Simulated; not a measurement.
# YGa4Ti2, PBE +U: a self-consistent calculation at fixed positions

Program: an electronic-structure code (development build), plane waves with its own PAW datasets. The cell matches entry 1522456 of the Crystallography Open Database, at 1.049 times its volume per atom.

## Input

Lengths are in Å, energies in eV and positions fractional. Keys for the starting density, mixing and convergence are left out.

```yaml
crystal:
  lattice:
    - [-3.409981, 3.409981, 2.786105]
    - [3.409981, -3.409981, 2.786105]
    - [3.409981, 3.409981, -2.786105]
  atoms:
    - { symbol: "Y", position: [0.0, 0.0, 0.0] }
    - { symbol: Ga, position: [0.303, 0.303, 0.606] }
    - { symbol: Ga, position: [0.303, 0.697, 0.0] }
    - { symbol: Ga, position: [0.697, 0.697, 0.394] }
    - { symbol: Ga, position: [0.697, 0.303, 0.0] }
    - { symbol: Ti, position: [0.75, 0.25, 0.5] }
    - { symbol: Ti, position: [0.25, 0.75, 0.5] }
kpoints:
  mp_grid: { grid: [4, 4, 4], shift: [0.5, 0.5, 0.5] }
magnetization:
  spin_polarized: false
scf:
  occupations: { method: cold, width: 0.0964 }
  lower_state_search: "off"
hamiltonian:
  pseudopotentials: { kind: paw }
  xc: pbe
  hubbard:
    projectors: all-electron-ortho-atomic
    sites: [{ species: Ti, l: d, u_eff: 6.14 }]
basis:
  ecutwfc: 420
```

## Result

- Free energy: -23972.4133 eV per cell, -3424.6305 eV per atom (its zero depends on the PAW datasets)
- Energy extrapolated to zero smearing: -23972.4122 eV per cell
- Valence electrons: 87
- k-points at the start of the run: 11
- Spin: not polarised

Electrons near each atom are the smooth valence density's integral over a sphere (radii in Å: Y 1.40, Ga 1.40, Ti 1.40). The spheres may overlap, only waves up to 11 Å⁻¹ are summed, and the values aren't ionic charges.

| Atom | Electrons |
|---|---|
| Y 1 | 8.83 |
| Ga 2 | 12.16 |
| Ga 3 | 12.16 |
| Ga 4 | 12.16 |
| Ga 5 | 12.16 |
| Ti 6 | 10.70 |
| Ti 7 | 10.70 |

Eigenvalues of the Hubbard occupation matrices (for one spin):

- Ti 6 3d: 0.14 0.15 0.17 0.17 0.70
- Ti 7 3d: 0.14 0.15 0.17 0.17 0.70

Long-wave Fourier components of the smooth valence density, as its integral over the cell times exp(-iG·r), in electrons:

| h k l | d, Å | Re | Im |
|---|---|---|---|
| 0 0 1 | 4.822 | -6.60 | 0.00 |
| 1 -1 0 | 4.822 | -6.60 | 0.00 |
| 0 1 0 | 4.315 | -6.59 | 0.00 |
| 0 1 -1 | 4.315 | -6.59 | 0.00 |
| 1 0 0 | 4.315 | -6.59 | 0.00 |
| 1 0 -1 | 4.315 | -6.59 | 0.00 |
| 1 -1 -1 | 3.410 | -8.69 | 0.00 |
| 1 -1 1 | 3.410 | -8.69 | 0.00 |
| 1 1 -1 | 2.786 | 26.7 | 0.00 |
| 1 0 -2 | 2.675 | 13.2 | 0.00 |
| 1 -2 0 | 2.675 | 13.2 | 0.00 |
| 2 -1 0 | 2.675 | 13.2 | 0.00 |
| 2 -1 -1 | 2.675 | 13.2 | 0.00 |
| 0 1 1 | 2.675 | 13.2 | 0.00 |

A later search on this cell and these settings reached a lower state, so the state above isn't the ground state.
